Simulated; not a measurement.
# Ir2N2Br2, r2SCAN with spin-orbit coupling: a self-consistent calculation at fixed positions

Program: an electronic-structure code (development build), plane waves with its own PAW datasets. The cell is a known structure type with other elements put in, at an estimated volume. It was generated, and needn't be a real material.

## Input

Lengths are in Å, energies in eV and positions fractional. Keys for the starting density, mixing and convergence are left out.

```yaml
crystal:
  lattice:
    - [3.656183, 0.0, 0.0]
    - [0.0, 3.656183, 0.0]
    - [0.0, 0.0, 6.996295]
  atoms:
    - { symbol: Ir, position: [0.5, 0.0, 0.155], spin: 1, spin_axis: [0.0, 0.0, 1.0] }
    - { symbol: Ir, position: [0.0, 0.5, 0.845], spin: 1, spin_axis: [0.0, 0.0, 1.0] }
    - { symbol: "N", position: [0.0, 0.0, 0.0] }
    - { symbol: "N", position: [0.5, 0.5, 0.0] }
    - { symbol: Br, position: [0.5, 0.0, 0.631] }
    - { symbol: Br, position: [0.0, 0.5, 0.369] }
kpoints:
  mp_grid: { grid: [5, 5, 3], shift: [0.0, 0.0, 0.0] }
magnetization:
  noncollinear: true
  spin_orbit: true
scf:
  occupations: { method: fermi_dirac, width: 0.0359 }
hamiltonian:
  pseudopotentials: { kind: paw_fr }
  xc: r2scan
basis:
  ecutwfc: 500
```

## Result

- Free energy: -30190.7848 eV per cell, -5031.7975 eV per atom (its zero depends on the PAW datasets)
- Energy extrapolated to zero smearing: -30190.7791 eV per cell
- Valence electrons: 58
- k-points at the start of the run: 12
- Spin: spinor wavefunctions
- Total spin moment of the cell: about (0.0, 0.0, 1.1) μB

Electrons near each atom are the smooth valence density's integral over a sphere (radii in Å: Ir 1.40, N 1.02, Br 1.40). The spheres may overlap, only waves up to 11 Å⁻¹ are summed, and the values aren't ionic charges. The spin moments are the program's own, under a smooth weight round each atom that overlaps its neighbours', so an atom can show some of a neighbour's spin and they needn't add up to the total.

| Atom | Electrons | Spin moment (x, y, z), μB |
|---|---|---|
| Ir 1 | 15.84 | 0.00, 0.00, 0.43 |
| Ir 2 | 15.84 | 0.00, 0.00, 0.43 |
| N 3 | 4.79 | 0.00, 0.00, 0.03 |
| N 4 | 4.79 | 0.00, 0.00, 0.03 |
| Br 5 | 6.10 | 0.00, 0.00, 0.04 |
| Br 6 | 6.10 | 0.00, 0.00, 0.04 |

Long-wave Fourier components of the smooth valence density, as its integral over the cell times exp(-iG·r), in electrons:

| h k l | d, Å | Re | Im |
|---|---|---|---|
| 0 0 1 | 6.996 | 18.2 | 0.00 |
| 0 0 2 | 3.498 | -1.27 | 0.00 |
| 0 1 1 | 3.240 | 0.00 | -12.6 |
| 0 1 -1 | 3.240 | 0.00 | 12.6 |
| 1 0 1 | 3.240 | 0.00 | 12.6 |
| 1 0 -1 | 3.240 | 0.00 | -12.6 |
| 1 1 0 | 2.585 | -15.3 | 0.00 |
| 1 -1 0 | 2.585 | -15.3 | 0.00 |
| 0 1 2 | 2.528 | 0.00 | -19.1 |
| 0 1 -2 | 2.528 | 0.00 | 19.1 |
| 1 0 2 | 2.528 | 0.00 | 19.1 |
| 1 0 -2 | 2.528 | 0.00 | -19.1 |
| 1 1 1 | 2.425 | -1.09 | 0.00 |
| 1 1 -1 | 2.425 | -1.09 | 0.00 |

This state isn't known to be the ground state.
